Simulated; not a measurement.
# HgO2Cs2, r2SCAN with spin-orbit coupling: a self-consistent calculation at fixed positions

Program: an electronic-structure code (development build), plane waves with its own PAW datasets. The cell is a known structure type with other elements put in, at an estimated volume. It was generated, and needn't be a real material.

## Input

Lengths are in Å, energies in eV and positions fractional. Keys for the starting density, mixing and convergence are left out.

```yaml
crystal:
  lattice:
    - [0.0, 4.145709, 0.0]
    - [4.145709, 0.0, 0.0]
    - [2.072855, 2.072855, -7.389304]
  atoms:
    - { symbol: Hg, position: [0.0, 0.0, 0.0] }
    - { symbol: O, position: [0.1399, 0.1399, 0.7202] }
    - { symbol: O, position: [0.8601, 0.8601, 0.2798] }
    - { symbol: Cs, position: [0.3302, 0.3302, 0.3396] }
    - { symbol: Cs, position: [0.6698, 0.6698, 0.6604] }
kpoints:
  mp_grid: { grid: [5, 5, 3], shift: [0.5, 0.5, 0.0] }
magnetization:
  noncollinear: true
  spin_orbit: true
scf:
  occupations: { method: fermi_dirac }
hamiltonian:
  pseudopotentials: { kind: paw_fr }
  xc: r2scan
basis:
  ecutwfc: 500
```

## Result

- Free energy: -26286.4224 eV per cell, -5257.2845 eV per atom (its zero depends on the PAW datasets)
- Energy extrapolated to zero smearing: -26286.4224 eV per cell
- Valence electrons: 50
- k-points at the start of the run: 24
- Spin: spinor wavefunctions, with every site's spin moment under 0.01 μB

Electrons near each atom are the smooth valence density's integral over a sphere (radii in Å: Hg 1.40, O 0.95, Cs 1.40). The spheres may overlap, only waves up to 11 Å⁻¹ are summed, and the values aren't ionic charges.

| Atom | Electrons |
|---|---|
| Hg 1 | 18.68 |
| O 2 | 5.57 |
| O 3 | 5.57 |
| Cs 4 | 6.73 |
| Cs 5 | 6.73 |

Long-wave Fourier components of the smooth valence density, as its integral over the cell times exp(-iG·r), in electrons:

| h k l | d, Å | Re | Im |
|---|---|---|---|
| 0 0 1 | 7.389 | 8.21 | 0.00 |
| 0 1 1 | 3.992 | 17.3 | 0.00 |
| 1 0 1 | 3.992 | 17.3 | 0.00 |
| 0 1 0 | 3.992 | 17.3 | 0.00 |
| 1 0 0 | 3.992 | 17.3 | 0.00 |
| 0 0 2 | 3.695 | 0.97 | 0.00 |
| 0 1 2 | 3.172 | 11.4 | 0.00 |
| 1 0 2 | 3.172 | 11.4 | 0.00 |
| 0 1 -1 | 3.172 | 11.4 | 0.00 |
| 1 0 -1 | 3.172 | 11.4 | 0.00 |
| 1 1 1 | 2.932 | 26.8 | 0.00 |
| 1 -1 0 | 2.932 | 26.8 | 0.00 |
| 1 1 0 | 2.725 | 7.28 | 0.00 |
| 1 1 2 | 2.725 | 7.28 | 0.00 |

This state isn't known to be the ground state.
